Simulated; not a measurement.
# AuLi2Sb, PBE: a self-consistent calculation at fixed positions

Program: an electronic-structure code (development build), plane waves with its own PAW datasets. The cell is strained, with displaced atoms. It was generated, and needn't be a real material.

## Input

Lengths are in Å, energies in eV and positions fractional. Keys for the starting density, mixing and convergence are left out.

```yaml
crystal:
  lattice:
    - [0.030352, 3.260633, 3.216176]
    - [3.262712, 0.050289, 3.196239]
    - [3.336626, 3.31461, -0.023625]
  atoms:
    - { symbol: Au, position: [0.786284, 0.709555, 0.737878] }
    - { symbol: Li, position: [0.501793, 0.481655, 0.512637] }
    - { symbol: Sb, position: [0.068813, 0.919218, 0.980724] }
    - { symbol: Li, position: [0.16356, 0.311677, 0.220421] }
kpoints:
  mp_grid: { grid: [5, 5, 5], shift: [0.0, 0.0, 0.0] }
magnetization:
  spin_polarized: false
scf:
  occupations: { method: fermi_dirac, width: 0.0145 }
  lower_state_search: "off"
hamiltonian:
  pseudopotentials: { kind: paw }
  xc: pbe
basis:
  ecutwfc: 420
```

## Result

- Free energy: -20044.7207 eV per cell, -5011.1802 eV per atom (its zero depends on the PAW datasets)
- Energy extrapolated to zero smearing: -20044.7206 eV per cell
- Valence electrons: 40
- k-points at the start of the run: 63
- Spin: not polarised

Electrons near each atom are the smooth valence density's integral over a sphere (radii in Å: Au 1.40, Li 1.40, Sb 1.40). The spheres may overlap, only waves up to 11 Å⁻¹ are summed, and the values aren't ionic charges.

| Atom | Electrons |
|---|---|
| Au 1 | 17.93 |
| Li 2 | 2.73 |
| Sb 3 | 13.27 |
| Li 4 | 2.98 |

Long-wave Fourier components of the smooth valence density, as the integral over the cell of the density times exp(-iG·r), in electrons:

| h k l | d, Å | Re | Im |
|---|---|---|---|
| 0 0 1 | 3.816 | 7.75 | 13.3 |
| 1 1 1 | 3.779 | 8.95 | -9.86 |
| 1 0 0 | 3.734 | 11.6 | 7.30 |
| 0 1 0 | 3.703 | 2.73 | 16.2 |
| 0 1 1 | 3.283 | -4.17 | 2.01 |
| 1 0 1 | 3.261 | -2.85 | -2.52 |
| 1 1 0 | 3.218 | -3.02 | 0.32 |
| 1 1 2 | 2.351 | 18.5 | 4.47 |
| 1 0 -1 | 2.314 | 17.3 | -5.53 |
| 0 1 -1 | 2.292 | 17.6 | 3.54 |
| 2 1 1 | 2.290 | 17.8 | -1.38 |
| 1 2 1 | 2.283 | 16.3 | 7.48 |
| 1 -1 0 | 2.278 | 14.0 | -8.30 |
| 0 1 2 | 2.000 | 5.57 | -0.86 |

This state isn't known to be the ground state.
